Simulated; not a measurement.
# CuMn3N, r2SCAN: a self-consistent calculation at fixed positions

Program: an electronic-structure code (development build), plane waves with its own PAW datasets. The cell is a crystal's, with a point defect. It was generated, and needn't be a real material.

## Input

Lengths are in Å, energies in eV and positions fractional. Keys for the starting density, mixing and convergence are left out.

```yaml
crystal:
  lattice:
    - [3.907908, -0.017283, 0.024824]
    - [-0.017283, 3.918809, -0.001851]
    - [0.024824, -0.001851, 3.967139]
  atoms:
    - { symbol: Cu, position: [0.009583, 0.491276, 0.488822] }
    - { symbol: Mn, position: [0.493253, 0.004875, 0.469235] }
    - { symbol: Mn, position: [0.511131, 0.4905, 0.000558] }
    - { symbol: Mn, position: [0.027742, 0.016912, 0.991] }
    - { symbol: "N", position: [0.494061, 0.515043, 0.505452] }
kpoints:
  mp_grid: { grid: [5, 5, 5], shift: [0.5, 0.0, 0.0] }
magnetization:
  spin_polarized: false
scf:
  occupations: { method: fermi_dirac }
  lower_state_search: "off"
hamiltonian:
  pseudopotentials: { kind: paw }
  xc: r2scan
basis:
  ecutwfc: 500
```

## Result

- Free energy: -18723.9415 eV per cell, -3744.7883 eV per atom (its zero depends on the PAW datasets)
- Energy extrapolated to zero smearing: -18723.7727 eV per cell
- Valence electrons: 69
- k-points at the start of the run: 63
- Spin: not polarised

Electrons near each atom are the smooth valence density's integral over a sphere (radii in Å: Cu 1.40, Mn 1.40, N 1.02). The spheres may overlap, only waves up to 11 Å⁻¹ are summed, and the values aren't ionic charges.

| Atom | Electrons |
|---|---|
| Cu 1 | 18.99 |
| Mn 2 | 14.85 |
| Mn 3 | 14.78 |
| Mn 4 | 14.25 |
| N 5 | 5.07 |

Long-wave Fourier components of the smooth valence density, as its integral over the cell times exp(-iG·r), in electrons:

| h k l | d, Å | Re | Im |
|---|---|---|---|
| 0 0 1 | 3.967 | -7.78 | -2.69 |
| 0 1 0 | 3.919 | -8.02 | -2.88 |
| 1 0 0 | 3.908 | 0.09 | -2.87 |
| 1 0 1 | 2.801 | -1.40 | 1.75 |
| 0 1 -1 | 2.789 | 7.37 | -0.44 |
| 0 1 1 | 2.787 | 7.23 | -1.36 |
| 1 -1 0 | 2.779 | -1.12 | -0.65 |
| 1 0 -1 | 2.766 | -1.36 | -1.02 |
| 1 1 0 | 2.755 | -1.52 | -3.07 |
| 1 -1 1 | 2.287 | 35.0 | 0.20 |
| 1 1 1 | 2.272 | 34.8 | 0.78 |
| 1 -1 -1 | 2.266 | 34.7 | -5.82 |
| 1 1 -1 | 2.254 | 34.3 | -5.20 |
| 0 0 2 | 1.984 | 34.8 | 4.98 |

This state isn't known to be the ground state.
